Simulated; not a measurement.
# Au2O2K6, a composed functional: a self-consistent calculation at fixed positions

Program: an electronic-structure code (development build), plane waves with its own PAW datasets. The cell is strained, with displaced atoms. It was generated, and needn't be a real material.

## Input

Lengths are in Å, energies in eV and positions fractional. Keys for the starting density, mixing and convergence are left out.

```yaml
crystal:
  lattice:
    - [10.024497, 0.023986, -0.037799]
    - [0.011993, 5.096387, 0.006541]
    - [-0.018899, 0.006541, 5.032994]
  atoms:
    - { symbol: Au, position: [0.009781, 0.049666, 0.980691] }
    - { symbol: Au, position: [0.500168, 0.013368, 0.025669] }
    - { symbol: O, position: [0.233424, 0.520457, 0.491237] }
    - { symbol: O, position: [0.731708, 0.479408, 0.507013] }
    - { symbol: K, position: [0.251219, 0.504758, 0.998941] }
    - { symbol: K, position: [0.753246, 0.508494, 0.974553] }
    - { symbol: K, position: [0.988086, 0.518097, 0.438841] }
    - { symbol: K, position: [0.500585, 0.491462, 0.512307] }
    - { symbol: K, position: [0.263122, 0.001683, 0.51941] }
    - { symbol: K, position: [0.762222, 0.998418, 0.532081] }
kpoints:
  mp_grid: { grid: [2, 4, 4], shift: [0.0, 0.0, 0.0] }
magnetization:
  spin_polarized: false
scf:
  occupations: { method: fermi_dirac }
  lower_state_search: "off"
hamiltonian:
  pseudopotentials: { kind: paw }
  xc: { exchange: pbe, correlation: lyp }
basis:
  ecutwfc: 420
```

## Result

- Free energy: -36643.9838 eV per cell, -3664.3984 eV per atom (its zero depends on the PAW datasets)
- Energy extrapolated to zero smearing: -36643.9681 eV per cell
- Valence electrons: 104
- k-points at the start of the run: 20
- Spin: not polarised

Electrons near each atom are the smooth valence density's integral over a sphere (radii in Å: Au 1.40, O 0.95, K 1.40). The spheres may overlap, only waves up to 11 Å⁻¹ are summed, and the values aren't ionic charges.

| Atom | Electrons |
|---|---|
| Au 1 | 17.78 |
| Au 2 | 17.78 |
| O 3 | 5.58 |
| O 4 | 5.61 |
| K 5 | 7.92 |
| K 6 | 7.94 |
| K 7 | 7.92 |
| K 8 | 7.96 |
| K 9 | 7.91 |
| K 10 | 7.91 |

Long-wave Fourier components of the smooth valence density, as the integral over the cell of the density times exp(-iG·r), in electrons:

| h k l | d, Å | Re | Im |
|---|---|---|---|
| 1 0 0 | 10.024 | -0.06 | -0.47 |
| 0 1 0 | 5.096 | 5.51 | -5.29 |
| 0 0 1 | 5.033 | 6.47 | 0.61 |
| 2 0 0 | 5.012 | 6.41 | -0.91 |
| 1 1 0 | 4.552 | 0.10 | -3.52 |
| 1 -1 0 | 4.534 | -1.54 | 0.74 |
| 1 0 -1 | 4.511 | 2.50 | -2.69 |
| 1 0 1 | 4.484 | -1.03 | -0.10 |
| 0 1 1 | 3.586 | 25.2 | -2.94 |
| 2 1 0 | 3.582 | 24.3 | -4.06 |
| 0 1 -1 | 3.576 | 23.9 | -7.16 |
| 2 -1 0 | 3.565 | 25.5 | 6.72 |
| 2 0 -1 | 3.565 | 25.3 | 3.32 |
| 2 0 1 | 3.538 | 25.5 | -6.62 |

This state isn't known to be the ground state.
